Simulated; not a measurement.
# Cs2SbAgCl6, LDA: a self-consistent calculation at fixed positions

Program: an electronic-structure code (development build), plane waves with its own PAW datasets. The cell is a slab in vacuum. It was generated, and needn't be a real material.

## Input

Lengths are in Å, energies in eV and positions fractional. Keys for the starting density, mixing and convergence are left out.

```yaml
crystal:
  lattice:
    - [7.44968, 0.0, 0.0]
    - [-3.710103, 6.446736, 0.0]
    - [0.0, 0.0, 22.61909517]
  atoms:
    - { symbol: Cs, position: [0.50323, 0.577903, 0.53978702] }
    - { symbol: Cs, position: [0.802229, 0.210633, 0.39229816] }
    - { symbol: Sb, position: [0.118622, 0.867847, 0.46852688] }
    - { symbol: Ag, position: [0.756671, 0.195251, 0.60770184] }
    - { symbol: Cl, position: [0.934756, 0.022512, 0.54283748] }
    - { symbol: Cl, position: [0.455751, 0.065854, 0.5331131] }
    - { symbol: Cl, position: [0.256116, 0.681663, 0.39608805] }
    - { symbol: Cl, position: [0.811963, 0.712147, 0.4022376] }
    - { symbol: Cl, position: [0.321477, 0.245914, 0.40413901] }
    - { symbol: Cl, position: [0.900183, 0.519618, 0.53518018] }
kpoints:
  mp_grid: { grid: [3, 3, 1], shift: [0.0, 0.0, 0.0] }
magnetization:
  spin_polarized: false
scf:
  occupations: { method: fermi_dirac }
hamiltonian:
  pseudopotentials: { kind: paw }
  xc: lda
basis:
  ecutwfc: 420
```

## Result

- Free energy: -31078.1599 eV per cell, -3107.8160 eV per atom (its zero depends on the PAW datasets)
- Energy extrapolated to zero smearing: -31078.1592 eV per cell
- Valence electrons: 94
- k-points at the start of the run: 5
- Spin: not polarised

Electrons near each atom are the smooth valence density's integral over a sphere (radii in Å: Cs 1.40, Sb 1.40, Ag 1.40, Cl 1.28). The spheres may overlap, only waves up to 11 Å⁻¹ are summed, and the values aren't ionic charges.

| Atom | Electrons |
|---|---|
| Cs 1 | 6.67 |
| Cs 2 | 6.66 |
| Sb 3 | 12.82 |
| Ag 4 | 17.83 |
| Cl 5 | 6.15 |
| Cl 6 | 6.18 |
| Cl 7 | 6.12 |
| Cl 8 | 6.17 |
| Cl 9 | 6.10 |
| Cl 10 | 6.16 |

Long-wave Fourier components of the smooth valence density, as its integral over the cell times exp(-iG·r), in electrons:

| h k l | d, Å | Re | Im |
|---|---|---|---|
| 0 0 1 | 22.619 | -81.7 | -1.91 |
| 0 0 2 | 11.309 | 50.5 | 1.79 |
| 0 0 3 | 7.540 | -14.4 | 0.80 |
| 1 0 0 | 6.457 | 9.69 | 13.1 |
| 0 1 0 | 6.447 | 11.9 | -7.15 |
| 1 -1 0 | 6.444 | -14.5 | -8.25 |
| 1 0 1 | 6.209 | -22.0 | -11.8 |
| 1 0 -1 | 6.209 | 4.21 | -6.56 |
| 0 1 1 | 6.200 | 0.14 | 6.76 |
| 0 1 -1 | 6.200 | -21.7 | 0.40 |
| 1 -1 1 | 6.197 | 4.56 | 1.45 |
| 1 -1 -1 | 6.197 | 16.7 | 17.6 |
| 0 0 4 | 5.655 | -12.3 | -4.48 |
| 1 0 2 | 5.607 | 28.1 | 4.10 |

This state isn't known to be the ground state.
